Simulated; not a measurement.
# Ti2N2Br2, a composed functional: a self-consistent calculation at fixed positions

Program: an electronic-structure code (development build), plane waves with its own PAW datasets. The cell is strained, with displaced atoms. It was generated, and needn't be a real material.

## Input

Lengths are in Å, energies in eV and positions fractional. Keys for the starting density, mixing and convergence are left out.

```yaml
crystal:
  lattice:
    - [3.950092, 0.007824, 0.00473]
    - [0.006672, 3.38823, -0.03153]
    - [0.010036, -0.078444, 8.434508]
  atoms:
    - { symbol: Ti, position: [0.992325, 0.505147, 0.07617], spin: 1.0 }
    - { symbol: Ti, position: [0.484875, 0.01042, 0.917125], spin: 1.0 }
    - { symbol: "N", position: [0.995148, 0.987982, 0.95259] }
    - { symbol: "N", position: [0.505795, 0.511023, 0.058355] }
    - { symbol: Br, position: [0.020524, 0.985646, 0.322375] }
    - { symbol: Br, position: [0.479605, 0.469566, 0.673219] }
kpoints:
  mp_grid: { grid: [3, 3, 1], shift: [0, 0, 0] }
magnetization:
  spin_polarized: true
scf:
  occupations: { method: fermi_dirac, width: 0.025 }
hamiltonian:
  pseudopotentials: { kind: paw }
  xc:
    exchange: pbe
    correlation: pbe
    exx: { coeff: 0.383, omega: 0.183 }
basis:
  ecutwfc: 420
```

## Result

The hybrid ran on the mesh above. Its free energy and density were then corrected to a 5×5×2 mesh, by adding the change that a PBE run showed between the two meshes.

- Free energy: -11346.3125 eV per cell, -1891.0521 eV per atom (its zero depends on the PAW datasets)
- Valence electrons: 48
- k-points at the start of the run: 5
- Spin: collinear, with every site's spin moment under 0.01 μB

Electrons near each atom are the smooth valence density's integral over a sphere (radii in Å: Ti 1.40, N 1.02, Br 1.40). The spheres may overlap, only waves up to 11 Å⁻¹ are summed, and the values aren't ionic charges.

| Atom | Electrons |
|---|---|
| Ti 1 | 11.56 |
| Ti 2 | 11.32 |
| N 3 | 5.10 |
| N 4 | 5.03 |
| Br 5 | 6.11 |
| Br 6 | 6.10 |

Long-wave Fourier components of the smooth valence density, as the integral over the cell of the density times exp(-iG·r), in electrons:

| h k l | d, Å | Re | Im |
|---|---|---|---|
| 0 0 1 | 8.433 | 22.6 | -0.02 |
| 0 0 2 | 4.217 | 10.7 | -0.19 |
| 1 0 0 | 3.950 | 0.06 | -1.19 |
| 1 0 1 | 3.580 | 0.94 | -11.3 |
| 1 0 -1 | 3.574 | -0.20 | 12.0 |
| 0 1 0 | 3.388 | 0.05 | -0.05 |
| 0 1 -1 | 3.164 | -1.20 | -3.35 |
| 0 1 1 | 3.124 | 1.12 | 4.25 |
| 1 0 2 | 2.886 | 1.55 | -2.82 |
| 1 0 -2 | 2.879 | -0.17 | 3.75 |
| 0 0 3 | 2.811 | 9.66 | -0.12 |
| 0 1 -2 | 2.665 | -0.36 | -17.7 |
| 0 1 2 | 2.617 | -0.23 | 18.1 |
| 1 1 0 | 2.577 | -2.43 | 0.29 |

This state isn't known to be the ground state. A hybrid can settle in a wrong state on a partly filled d or f shell, so these values are doubtful.
